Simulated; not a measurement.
# Sb4Os2, r2SCAN: a self-consistent calculation at fixed positions

Program: an electronic-structure code (development build), plane waves with its own PAW datasets. The cell is a crystal's, with a point defect. It was generated, and needn't be a real material.

## Input

Lengths are in Å, energies in eV and positions fractional. Keys for the starting density, mixing and convergence are left out.

```yaml
crystal:
  lattice:
    - [5.881773, 0.069988, 0.141287]
    - [0.078922, 6.451265, 0.133768]
    - [0.076243, 0.064014, 3.128802]
  atoms:
    - { symbol: Sb, position: [0.985545, 0.003878, 0.995425] }
    - { symbol: Os, position: [0.508828, 0.51878, 0.545068] }
    - { symbol: Sb, position: [0.161059, 0.343314, 0.064404] }
    - { symbol: Sb, position: [0.879468, 0.625662, 0.100834] }
    - { symbol: Sb, position: [0.687792, 0.210845, 0.469718] }
    - { symbol: Os, position: [0.350892, 0.8951, 0.421262] }
kpoints:
  mp_grid: { grid: [3, 3, 6], shift: [0.0, 0.0, 0.0] }
magnetization:
  spin_polarized: false
scf:
  occupations: { method: fermi_dirac }
  lower_state_search: "off"
hamiltonian:
  pseudopotentials: { kind: paw }
  xc: r2scan
basis:
  ecutwfc: 500
```

## Result

- Free energy: -48781.5350 eV per cell, -8130.2558 eV per atom (its zero depends on the PAW datasets)
- Energy extrapolated to zero smearing: -48781.4588 eV per cell
- Valence electrons: 92
- k-points at the start of the run: 28
- Spin: not polarised

Electrons near each atom are the smooth valence density's integral over a sphere (radii in Å: Sb 1.40, Os 1.40). The spheres may overlap, only waves up to 11 Å⁻¹ are summed, and the values aren't ionic charges.

| Atom | Electrons |
|---|---|
| Sb 1 | 13.70 |
| Os 2 | 15.17 |
| Sb 3 | 13.54 |
| Sb 4 | 13.51 |
| Sb 5 | 13.71 |
| Os 6 | 14.69 |

Long-wave Fourier components of the smooth valence density, as its integral over the cell times exp(-iG·r), in electrons:

| h k l | d, Å | Re | Im |
|---|---|---|---|
| 0 1 0 | 6.446 | -3.01 | -4.31 |
| 1 0 0 | 5.875 | 1.96 | 0.56 |
| 1 1 0 | 4.392 | 10.1 | -6.09 |
| 1 -1 0 | 4.294 | 4.83 | -3.93 |
| 0 2 0 | 3.223 | 9.41 | 1.59 |
| 0 0 1 | 3.124 | -1.58 | -12.3 |
| 2 0 0 | 2.938 | 5.29 | 3.73 |
| 0 1 1 | 2.857 | 1.07 | 0.34 |
| 1 2 0 | 2.853 | 22.9 | -8.57 |
| 1 0 1 | 2.815 | 31.8 | -7.78 |
| 1 -2 0 | 2.799 | -22.8 | -0.74 |
| 0 1 -1 | 2.768 | -1.76 | 1.04 |
| 1 0 -1 | 2.705 | 33.1 | 1.18 |
| 2 1 0 | 2.696 | -23.6 | 13.5 |

This state isn't known to be the ground state.
